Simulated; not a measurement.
# ReNiN6Sr2, PBE: a self-consistent calculation at fixed positions

Program: an electronic-structure code (development build), plane waves with its own PAW datasets. The cell is a known structure type with other elements put in, at an estimated volume. It was generated, and needn't be a real material.

## Input

Lengths are in Å, energies in eV and positions fractional. Keys for the starting density, mixing and convergence are left out.

```yaml
crystal:
  lattice:
    - [0.0, 5.65249, 0.0]
    - [5.65249, 0.0, 0.0]
    - [2.826245, 2.826245, -4.035549]
  atoms:
    - { symbol: Re, position: [0.5, 0.5, 0.0] }
    - { symbol: Ni, position: [0.0, 0.0, 0.0] }
    - { symbol: "N", position: [0.2277, 0.2861, 0.0] }
    - { symbol: "N", position: [0.2861, 0.7723, 0.0] }
    - { symbol: "N", position: [0.7723, 0.7139, 0.0] }
    - { symbol: "N", position: [0.7139, 0.2277, 0.0] }
    - { symbol: "N", position: [0.2571, 0.2571, 0.4858] }
    - { symbol: "N", position: [0.7429, 0.7429, 0.5142] }
    - { symbol: Sr, position: [0.75, 0.25, 0.5] }
    - { symbol: Sr, position: [0.25, 0.75, 0.5] }
kpoints:
  mp_grid: { grid: [4, 4, 5], shift: [0.5, 0.5, 0.5] }
magnetization:
  spin_polarized: false
scf:
  occupations: { method: gaussian, width: 0.02 }
  lower_state_search: "off"
hamiltonian:
  pseudopotentials: { kind: paw }
  xc: pbe
total_charge: -2
basis:
  ecutwfc: 420
```

## Result

- Free energy: -26075.8630 eV per cell, -2607.5863 eV per atom (its zero depends on the PAW datasets)
- Energy extrapolated to zero smearing: -26075.8626 eV per cell
- Valence electrons: 85
- k-points at the start of the run: 40
- Spin: not polarised

Electrons near each atom are the smooth valence density's integral over a sphere (radii in Å: Re 1.40, Ni 1.38, N 1.02, Sr 1.40). The spheres may overlap, only waves up to 11 Å⁻¹ are summed, and the values aren't ionic charges.

| Atom | Electrons |
|---|---|
| Re 1 | 14.74 |
| Ni 2 | 18.04 |
| N 3 | 4.88 |
| N 4 | 4.88 |
| N 5 | 4.88 |
| N 6 | 4.88 |
| N 7 | 4.86 |
| N 8 | 4.86 |
| Sr 9 | 8.18 |
| Sr 10 | 8.18 |

Long-wave Fourier components of the smooth valence density, as its integral over the cell times exp(-iG·r), in electrons:

| h k l | d, Å | Re | Im |
|---|---|---|---|
| 0 1 0 | 4.630 | 3.36 | 0.00 |
| 0 1 1 | 4.630 | 3.36 | 0.00 |
| 1 0 0 | 4.630 | 3.37 | 0.00 |
| 1 0 1 | 4.630 | 3.36 | 0.00 |
| 0 0 1 | 4.035 | 21.3 | 0.00 |
| 1 1 1 | 3.997 | 20.6 | 0.00 |
| 1 -1 0 | 3.997 | 20.7 | 0.00 |
| 1 1 0 | 2.840 | 22.3 | 0.00 |
| 1 1 2 | 2.840 | 22.3 | 0.00 |
| 1 -1 1 | 2.840 | 22.3 | 0.00 |
| 1 -1 -1 | 2.840 | 22.3 | 0.00 |
| 0 2 1 | 2.826 | 23.6 | 0.00 |
| 2 0 1 | 2.826 | 23.6 | 0.00 |
| 0 1 2 | 2.429 | 6.10 | 0.00 |

This state isn't known to be the ground state.
